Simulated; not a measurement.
# Ba2PdO3, r2SCAN with spin-orbit coupling: a self-consistent calculation at fixed positions

Program: an electronic-structure code (development build), plane waves with its own PAW datasets. The cell matches entry 1000071 of the Crystallography Open Database, at 1.026 times its volume per atom.

## Input

Lengths are in Å, energies in eV and positions fractional. Keys for the starting density, mixing and convergence are left out.

```yaml
crystal:
  lattice:
    - [0.0, 0.0, 3.869148]
    - [0.0, -4.115042, 0.0]
    - [6.724765, 2.057521, -1.934574]
  atoms:
    - { symbol: Ba, position: [0.3539, 0.3539, 0.7078] }
    - { symbol: Ba, position: [0.6461, 0.6461, 0.2922] }
    - { symbol: Pd, position: [0.0, 0.0, 0.0], spin: 1, spin_axis: [0.92199, 0.28209, -0.26524] }
    - { symbol: O, position: [0.0, 0.5, 0.0] }
    - { symbol: O, position: [0.1519, 0.1519, 0.3038] }
    - { symbol: O, position: [0.8481, 0.8481, 0.6962] }
kpoints:
  mp_grid: { grid: [5, 5, 3], shift: [0.5, 0.5, 0.5] }
magnetization:
  noncollinear: true
  spin_orbit: true
scf:
  occupations: { method: fermi_dirac }
hamiltonian:
  pseudopotentials: { kind: paw_fr }
  xc: r2scan
basis:
  ecutwfc: 500
```

## Result

- Free energy: -20591.5792 eV per cell, -3431.9299 eV per atom (its zero depends on the PAW datasets)
- Energy extrapolated to zero smearing: -20591.5770 eV per cell
- Valence electrons: 56
- k-points at the start of the run: 38
- Spin: spinor wavefunctions, with every site's spin moment under 0.01 μB

Electrons near each atom are the smooth valence density's integral over a sphere (radii in Å: Ba 1.40, Pd 1.40, O 0.95). The spheres may overlap, only waves up to 11 Å⁻¹ are summed, and the values aren't ionic charges.

| Atom | Electrons |
|---|---|
| Ba 1 | 7.40 |
| Ba 2 | 7.40 |
| Pd 3 | 17.52 |
| O 4 | 5.69 |
| O 5 | 5.64 |
| O 6 | 5.64 |

Long-wave Fourier components of the smooth valence density, as its integral over the cell times exp(-iG·r), in electrons:

| h k l | d, Å | Re | Im |
|---|---|---|---|
| 0 0 1 | 6.725 | 14.2 | 0.00 |
| 0 1 0 | 3.935 | 8.33 | 0.00 |
| 0 1 -1 | 3.935 | 8.33 | 0.00 |
| 1 0 0 | 3.718 | 18.4 | 0.00 |
| 1 0 -1 | 3.718 | 18.4 | 0.00 |
| 0 0 2 | 3.362 | 2.48 | 0.00 |
| 0 1 1 | 3.032 | 4.77 | 0.00 |
| 0 1 -2 | 3.032 | 4.77 | 0.00 |
| 1 0 1 | 2.929 | 13.2 | 0.00 |
| 1 0 -2 | 2.929 | 13.2 | 0.00 |
| 1 1 -1 | 2.819 | 21.4 | 0.00 |
| 1 -1 0 | 2.819 | 21.4 | 0.00 |
| 1 1 0 | 2.600 | 1.99 | 0.00 |
| 1 1 -2 | 2.600 | 1.99 | 0.00 |

This state isn't known to be the ground state.
